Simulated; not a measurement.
# CoMn, PBE: a self-consistent calculation at fixed positions

Program: an electronic-structure code (development build), plane waves with its own PAW datasets. The cell is a known structure type with other elements put in, at an estimated volume. It was generated, and needn't be a real material.

## Input

Lengths are in Å, energies in eV and positions fractional. Keys for the starting density, mixing and convergence are left out.

```yaml
crystal:
  lattice:
    - [2.64981042, 0.0, 0.0]
    - [-1.32490521, 2.29480314, 0.0]
    - [0.0, 0.0, 4.29269288]
  atoms:
    - { symbol: Co, position: [0.333333333, 0.666666667, 0.25], spin: 2.0, spin_axis: [0.72383, -0.0391, -0.68887] }
    - { symbol: Mn, position: [0.666666667, 0.333333333, 0.75], spin: 3.0, spin_axis: [-0.75769, 0.5664, -0.32419] }
kpoints:
  mp_grid: { grid: [8, 8, 4], shift: [0.0, 0.0, 0.0] }
magnetization:
  noncollinear: true
  spin_orbit: false
scf:
  occupations: { method: gaussian, width: 0.0684 }
hamiltonian:
  pseudopotentials: { kind: paw }
  xc: pbe
basis:
  ecutwfc: 420
```

## Result

The moments were held by a constraint that the input above leaves out: spin_locking {"lock_directions": true}.

- Free energy: -9024.2734 eV per cell, -4512.1367 eV per atom (its zero depends on the PAW datasets)
- Energy extrapolated to zero smearing: -9024.2699 eV per cell
- Valence electrons: 32
- k-points at the start of the run: 30
- Spin: spinor wavefunctions
- Total spin moment of the cell: about (-0.1, 0.8, -1.4) μB

Electrons near each atom are the smooth valence density's integral over a sphere (radii in Å: Co 1.39, Mn 1.40). The spheres may overlap, only waves up to 11 Å⁻¹ are summed, and the values aren't ionic charges. The spin moments are the program's own, under a smooth weight round each atom that overlaps its neighbours', so an atom can show some of a neighbour's spin and they needn't add up to the total.

| Atom | Electrons | Spin moment (x, y, z), μB |
|---|---|---|
| Co 1 | 16.58 | 1.01, -0.05, -0.97 |
| Mn 2 | 14.59 | -1.10, 0.82, -0.46 |

Long-wave Fourier components of the smooth valence density, as its integral over the cell times exp(-iG·r), in electrons:

| h k l | d, Å | Re | Im |
|---|---|---|---|
| 0 0 1 | 4.293 | 0.00 | -2.14 |
| 0 1 0 | 2.295 | -9.54 | 1.87 |
| 1 0 0 | 2.295 | -9.54 | -1.87 |
| 1 -1 0 | 2.295 | -9.54 | 1.87 |
| 0 0 2 | 2.146 | -18.1 | 0.00 |
| 0 1 1 | 2.024 | 14.8 | 1.04 |
| 0 1 -1 | 2.024 | -14.8 | -1.04 |
| 1 0 1 | 2.024 | -14.8 | 1.04 |
| 1 0 -1 | 2.024 | 14.8 | -1.04 |
| 1 -1 1 | 2.024 | 14.8 | 1.04 |
| 1 -1 -1 | 2.024 | -14.8 | -1.04 |
| 0 1 2 | 1.568 | 6.52 | -1.65 |
| 0 1 -2 | 1.568 | 6.52 | -1.65 |
| 1 0 2 | 1.568 | 6.52 | 1.65 |
